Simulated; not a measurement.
# Ru4Na2, PBE: a self-consistent calculation at fixed positions

Program: an electronic-structure code (development build), plane waves with its own PAW datasets. The cell is a known structure type with other elements put in, then strained and with its atoms displaced. It was generated, and needn't be a real material.

## Input

Lengths are in Å, energies in eV and positions fractional. Keys for the starting density, mixing and convergence are left out.

```yaml
crystal:
  lattice:
    - [0.040789, 3.698405, 3.683685]
    - [3.597378, 0.112658, 3.611817]
    - [3.604252, 3.63341, 0.105784]
  atoms:
    - { symbol: Ru, position: [0.621412, 0.615518, 0.652358] }
    - { symbol: Ru, position: [0.16417, 0.602981, 0.605038] }
    - { symbol: Ru, position: [0.620342, 0.619332, 0.109257] }
    - { symbol: Ru, position: [0.636974, 0.122409, 0.624296] }
    - { symbol: Na, position: [0.983808, 0.993988, 0.012423] }
    - { symbol: Na, position: [0.218329, 0.293329, 0.264299] }
kpoints:
  mp_grid: { grid: [4, 5, 5], shift: [0.5, 0.0, 0.5] }
magnetization:
  spin_polarized: false
scf:
  occupations: { method: fermi_dirac }
  lower_state_search: "off"
hamiltonian:
  pseudopotentials: { kind: paw }
  xc: pbe
basis:
  ecutwfc: 420
```

## Result

- Free energy: -26482.6064 eV per cell, -4413.7677 eV per atom (its zero depends on the PAW datasets)
- Energy extrapolated to zero smearing: -26482.4733 eV per cell
- Valence electrons: 82
- k-points at the start of the run: 50
- Spin: not polarised

Electrons near each atom are the smooth valence density's integral over a sphere (radii in Å: Ru 1.40, Na 1.40). The spheres may overlap, only waves up to 11 Å⁻¹ are summed, and the values aren't ionic charges.

| Atom | Electrons |
|---|---|
| Ru 1 | 15.40 |
| Ru 2 | 15.41 |
| Ru 3 | 15.51 |
| Ru 4 | 15.45 |
| Na 5 | 8.64 |
| Na 6 | 8.66 |

Long-wave Fourier components of the smooth valence density, as its integral over the cell times exp(-iG·r), in electrons:

| h k l | d, Å | Re | Im |
|---|---|---|---|
| 1 1 1 | 4.250 | -6.53 | -11.1 |
| 1 0 0 | 4.186 | -10.3 | 8.86 |
| 0 0 1 | 4.087 | -8.83 | 9.98 |
| 0 1 0 | 4.077 | -13.2 | 8.06 |
| 1 0 1 | 3.606 | -2.50 | -0.64 |
| 1 1 0 | 3.591 | 3.45 | 1.49 |
| 0 1 1 | 3.580 | 0.39 | 2.55 |
| 2 1 1 | 2.610 | 12.4 | 4.32 |
| 1 1 2 | 2.557 | 12.5 | -0.89 |
| 1 2 1 | 2.547 | 11.4 | 1.48 |
| 1 -1 0 | 2.524 | 12.2 | 6.61 |
| 1 0 -1 | 2.524 | 12.3 | 7.32 |
| 0 1 -1 | 2.484 | 11.9 | 1.96 |
| 2 1 2 | 2.212 | 14.9 | -14.1 |

This state isn't known to be the ground state.
